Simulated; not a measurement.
# CaF, HSE06: a self-consistent calculation at fixed positions

Program: an electronic-structure code (development build), plane waves with its own PAW datasets. The cell is a known structure type with other elements put in, then strained and with its atoms displaced. It was generated, and needn't be a real material.

## Input

Lengths are in Å, energies in eV and positions fractional. Keys for the starting density, mixing and convergence are left out.

```yaml
crystal:
  lattice:
    - [-0.002441, 2.761084, 2.734742]
    - [2.718018, 0.031595, 2.700706]
    - [2.703796, 2.712826, 0.045817]
  atoms:
    - { symbol: Ca, position: [0.012993, 0.059358, 0.022404] }
    - { symbol: F, position: [0.503677, 0.560618, 0.426768] }
kpoints:
  mp_grid: { grid: [3, 4, 4], shift: [0, 0, 0] }
magnetization:
  spin_polarized: false
scf:
  occupations: { method: fermi_dirac, width: 0.0178 }
hamiltonian:
  pseudopotentials: { kind: paw }
  xc: hse06
basis:
  ecutwfc: 420
```

## Result

The hybrid ran on the mesh above. Its free energy and density were then corrected to a 6×6×6 mesh, by adding the change that a PBE run showed between the two meshes.

- Free energy: -2627.4172 eV per cell, -1313.7086 eV per atom (its zero depends on the PAW datasets)
- Valence electrons: 17
- k-points at the start of the run: 26
- Spin: not polarised

Electrons near each atom are the smooth valence density's integral over a sphere (radii in Å: Ca 1.40, F 0.96). The spheres may overlap, only waves up to 11 Å⁻¹ are summed, and the values aren't ionic charges.

| Atom | Electrons |
|---|---|
| Ca 1 | 8.32 |
| F 2 | 6.71 |

Long-wave Fourier components of the smooth valence density, as its integral over the cell times exp(-iG·r), in electrons:

| h k l | d, Å | Re | Im |
|---|---|---|---|
| 1 0 0 | 3.161 | 0.13 | -0.34 |
| 1 1 1 | 3.157 | -0.86 | -3.58 |
| 0 1 0 | 3.108 | 0.11 | 0.01 |
| 0 0 1 | 3.087 | 0.59 | -3.29 |
| 1 0 1 | 2.720 | 9.69 | 1.09 |
| 0 1 1 | 2.712 | 9.64 | -2.09 |
| 1 1 0 | 2.694 | 9.30 | -4.26 |
| 2 1 1 | 1.943 | 6.54 | -2.03 |
| 1 -1 0 | 1.927 | 6.82 | 2.31 |
| 1 2 1 | 1.916 | 5.50 | -3.98 |
| 1 1 2 | 1.915 | 5.77 | -0.39 |
| 1 0 -1 | 1.907 | 6.66 | -1.55 |
| 0 1 -1 | 1.887 | 5.67 | -3.53 |
| 2 0 1 | 1.654 | -0.39 | -2.00 |

This state isn't known to be the ground state.
